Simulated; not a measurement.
# Sr2F2Bi2S4, r2SCAN: a self-consistent calculation at fixed positions

Program: an electronic-structure code (development build), plane waves with its own PAW datasets. The cell is strained, with displaced atoms. It was generated, and needn't be a real material.

## Input

Lengths are in Å, energies in eV and positions fractional. Keys for the starting density, mixing and convergence are left out.

```yaml
crystal:
  lattice:
    - [4.074653, -0.030963, 0.040947]
    - [-0.030963, 4.136641, 0.06611]
    - [0.138673, 0.223889, 13.554277]
  atoms:
    - { symbol: Sr, position: [0.23345, 0.23585, 0.114347] }
    - { symbol: Sr, position: [0.794496, 0.723123, 0.890558] }
    - { symbol: F, position: [0.771055, 0.268272, 0.988492] }
    - { symbol: F, position: [0.260447, 0.761065, 0.986422] }
    - { symbol: Bi, position: [0.196026, 0.290972, 0.622573] }
    - { symbol: Bi, position: [0.809152, 0.720504, 0.36701] }
    - { symbol: S, position: [0.197742, 0.212104, 0.368963] }
    - { symbol: S, position: [0.763748, 0.759661, 0.64336] }
    - { symbol: S, position: [0.229254, 0.272855, 0.800192] }
    - { symbol: S, position: [0.802162, 0.707998, 0.179223] }
kpoints:
  mp_grid: { grid: [5, 4, 2], shift: [0.5, 0.5, 0.5] }
magnetization:
  spin_polarized: false
scf:
  occupations: { method: fermi_dirac }
  lower_state_search: "off"
hamiltonian:
  pseudopotentials: { kind: paw }
  xc: r2scan
basis:
  ecutwfc: 500
```

## Result

- Free energy: -37188.1679 eV per cell, -3718.8168 eV per atom (its zero depends on the PAW datasets)
- Energy extrapolated to zero smearing: -37188.1550 eV per cell
- Valence electrons: 88
- k-points at the start of the run: 20
- Spin: not polarised

Electrons near each atom are the smooth valence density's integral over a sphere (radii in Å: Sr 1.40, F 0.96, Bi 1.40, S 1.32). The spheres may overlap, only waves up to 11 Å⁻¹ are summed, and the values aren't ionic charges.

| Atom | Electrons |
|---|---|
| Sr 1 | 8.00 |
| Sr 2 | 8.09 |
| F 3 | 6.75 |
| F 4 | 6.74 |
| Bi 5 | 12.73 |
| Bi 6 | 12.71 |
| S 7 | 5.33 |
| S 8 | 5.26 |
| S 9 | 5.40 |
| S 10 | 5.39 |

Long-wave Fourier components of the smooth valence density, as the integral over the cell of the density times exp(-iG·r), in electrons:

| h k l | d, Å | Re | Im |
|---|---|---|---|
| 0 0 1 | 13.547 | 5.18 | 0.86 |
| 0 0 2 | 6.773 | 6.09 | 1.12 |
| 0 0 3 | 4.516 | 20.9 | 2.66 |
| 0 1 0 | 4.135 | -5.71 | 0.15 |
| 1 0 0 | 4.074 | 13.2 | -0.31 |
| 0 1 1 | 3.991 | 8.36 | -0.46 |
| 1 0 1 | 3.924 | 4.14 | -0.04 |
| 0 1 -1 | 3.919 | -6.24 | 2.56 |
| 1 0 -1 | 3.879 | -9.90 | 1.89 |
| 0 1 2 | 3.582 | -17.1 | -0.48 |
| 1 0 2 | 3.523 | -17.4 | 0.78 |
| 0 1 -2 | 3.479 | 18.0 | -0.93 |
| 1 0 -2 | 3.459 | 15.8 | -2.06 |
| 0 0 4 | 3.387 | -21.6 | 2.94 |

This state isn't known to be the ground state.
